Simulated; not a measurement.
# La2B2O2Ag2, r2SCAN: a self-consistent calculation at fixed positions

Program: an electronic-structure code (development build), plane waves with its own PAW datasets. The cell is a known structure type with other elements put in, at an estimated volume. It was generated, and needn't be a real material.

## Input

Lengths are in Å, energies in eV and positions fractional. Keys for the starting density, mixing and convergence are left out.

```yaml
crystal:
  lattice:
    - [3.772336, 0.0, 0.0]
    - [0.0, 3.772336, 0.0]
    - [0.0, 0.0, 8.406365]
  atoms:
    - { symbol: La, position: [0.25, 0.25, 0.13612] }
    - { symbol: La, position: [0.75, 0.75, 0.86388] }
    - { symbol: B, position: [0.25, 0.25, 0.69432] }
    - { symbol: B, position: [0.75, 0.75, 0.30568] }
    - { symbol: O, position: [0.75, 0.25, 0.0] }
    - { symbol: O, position: [0.25, 0.75, 0.0] }
    - { symbol: Ag, position: [0.75, 0.25, 0.5] }
    - { symbol: Ag, position: [0.25, 0.75, 0.5] }
kpoints:
  mp_grid: { grid: [5, 5, 2], shift: [0.0, 0.0, 0.0] }
magnetization:
  spin_polarized: false
scf:
  occupations: { method: fermi_dirac }
  lower_state_search: "off"
hamiltonian:
  pseudopotentials: { kind: paw }
  xc: r2scan
basis:
  ecutwfc: 500
```

## Result

- Free energy: -29189.0441 eV per cell, -3648.6305 eV per atom (its zero depends on the PAW datasets)
- Energy extrapolated to zero smearing: -29188.9878 eV per cell
- Valence electrons: 78
- k-points at the start of the run: 12
- Spin: not polarised

Electrons near each atom are the smooth valence density's integral over a sphere (radii in Å: La 1.40, B 1.15, O 0.95, Ag 1.40). The spheres may overlap, only waves up to 11 Å⁻¹ are summed, and the values aren't ionic charges.

| Atom | Electrons |
|---|---|
| La 1 | 8.60 |
| La 2 | 8.60 |
| B 3 | 2.36 |
| B 4 | 2.36 |
| O 5 | 5.91 |
| O 6 | 5.91 |
| Ag 7 | 18.28 |
| Ag 8 | 18.28 |

Long-wave Fourier components of the smooth valence density, as its integral over the cell times exp(-iG·r), in electrons:

| h k l | d, Å | Re | Im |
|---|---|---|---|
| 0 0 1 | 8.406 | -13.6 | 0.00 |
| 0 0 2 | 4.203 | 36.1 | 0.00 |
| 0 1 1 | 3.442 | -4.55 | 0.00 |
| 0 1 -1 | 3.442 | 4.55 | 0.00 |
| 1 0 1 | 3.442 | -4.55 | 0.00 |
| 1 0 -1 | 3.442 | 4.55 | 0.00 |
| 0 1 2 | 2.807 | -8.59 | 0.00 |
| 0 1 -2 | 2.807 | 8.59 | 0.00 |
| 1 0 2 | 2.807 | -8.59 | 0.00 |
| 1 0 -2 | 2.807 | 8.59 | 0.00 |
| 0 0 3 | 2.802 | -19.3 | 0.00 |
| 1 1 0 | 2.667 | 22.8 | 0.00 |
| 1 -1 0 | 2.667 | -22.8 | 0.00 |
| 1 1 1 | 2.542 | -17.1 | 0.00 |

This state isn't known to be the ground state.
